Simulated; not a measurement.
# CaOsO2, LC-ωPBE: a self-consistent calculation at fixed positions

Program: an electronic-structure code (development build), plane waves with its own PAW datasets. The cell is a known structure type with other elements put in, then strained and with its atoms displaced. It was generated, and needn't be a real material.

## Input

Lengths are in Å, energies in eV and positions fractional. Keys for the starting density, mixing and convergence are left out.

```yaml
crystal:
  lattice:
    - [3.992209, -0.001972, -0.008799]
    - [-0.001972, 4.009818, -0.016327]
    - [-0.007586, -0.014076, 3.459825]
  atoms:
    - { symbol: Ca, position: [0.513599, 0.528896, 0.529331] }
    - { symbol: Os, position: [0.000878, 0.931437, 0.005259], spin: 2.0 }
    - { symbol: O, position: [0.527633, 0.957901, 0.052411] }
    - { symbol: O, position: [0.027904, 0.48392, 0.007995] }
kpoints:
  mp_grid: { grid: [3, 3, 3], shift: [0, 0, 0] }
magnetization:
  spin_polarized: true
scf:
  occupations: { method: fermi_dirac }
hamiltonian:
  pseudopotentials: { kind: paw }
  xc: lc_wpbe
basis:
  ecutwfc: 420
```

## Result

- Free energy: -14328.6308 eV per cell, -3582.1577 eV per atom (its zero depends on the PAW datasets)
- Energy extrapolated to zero smearing: -14328.6282 eV per cell
- Valence electrons: 38
- k-points at the start of the run: 14
- Spin: collinear
- Total spin moment of the cell: about 2.0 μB

Electrons near each atom are the smooth valence density's integral over a sphere (radii in Å: Ca 1.40, Os 1.40, O 0.95). The spheres may overlap, only waves up to 11 Å⁻¹ are summed, and the values aren't ionic charges. The spin moments are the program's own, from other spheres that don't overlap.

| Atom | Electrons | Spin moment, μB |
|---|---|---|
| Ca 1 | 8.43 | -0.01 |
| Os 2 | 15.33 | 0.90 |
| O 3 | 5.81 | 0.13 |
| O 4 | 5.84 | 0.23 |

Long-wave Fourier components of the smooth valence density, as its integral over the cell times exp(-iG·r), in electrons:

| h k l | d, Å | Re | Im |
|---|---|---|---|
| 0 1 0 | 4.010 | 3.61 | 6.94 |
| 1 0 0 | 3.992 | 4.62 | 0.51 |
| 0 0 1 | 3.460 | 13.2 | -0.96 |
| 1 -1 0 | 2.830 | 5.06 | -0.14 |
| 1 1 0 | 2.828 | 4.31 | 2.12 |
| 0 1 -1 | 2.630 | 11.1 | 5.09 |
| 1 0 -1 | 2.620 | 12.5 | -0.46 |
| 0 1 1 | 2.609 | 11.5 | 0.72 |
| 1 0 1 | 2.609 | 12.6 | -0.51 |
| 1 1 -1 | 2.199 | -5.24 | 1.72 |
| 1 -1 1 | 2.194 | -4.43 | 1.13 |
| 1 -1 -1 | 2.188 | -5.12 | -2.36 |
| 1 1 1 | 2.180 | -4.88 | 5.28 |
| 0 2 0 | 2.005 | 12.5 | 5.00 |

This state isn't known to be the ground state.
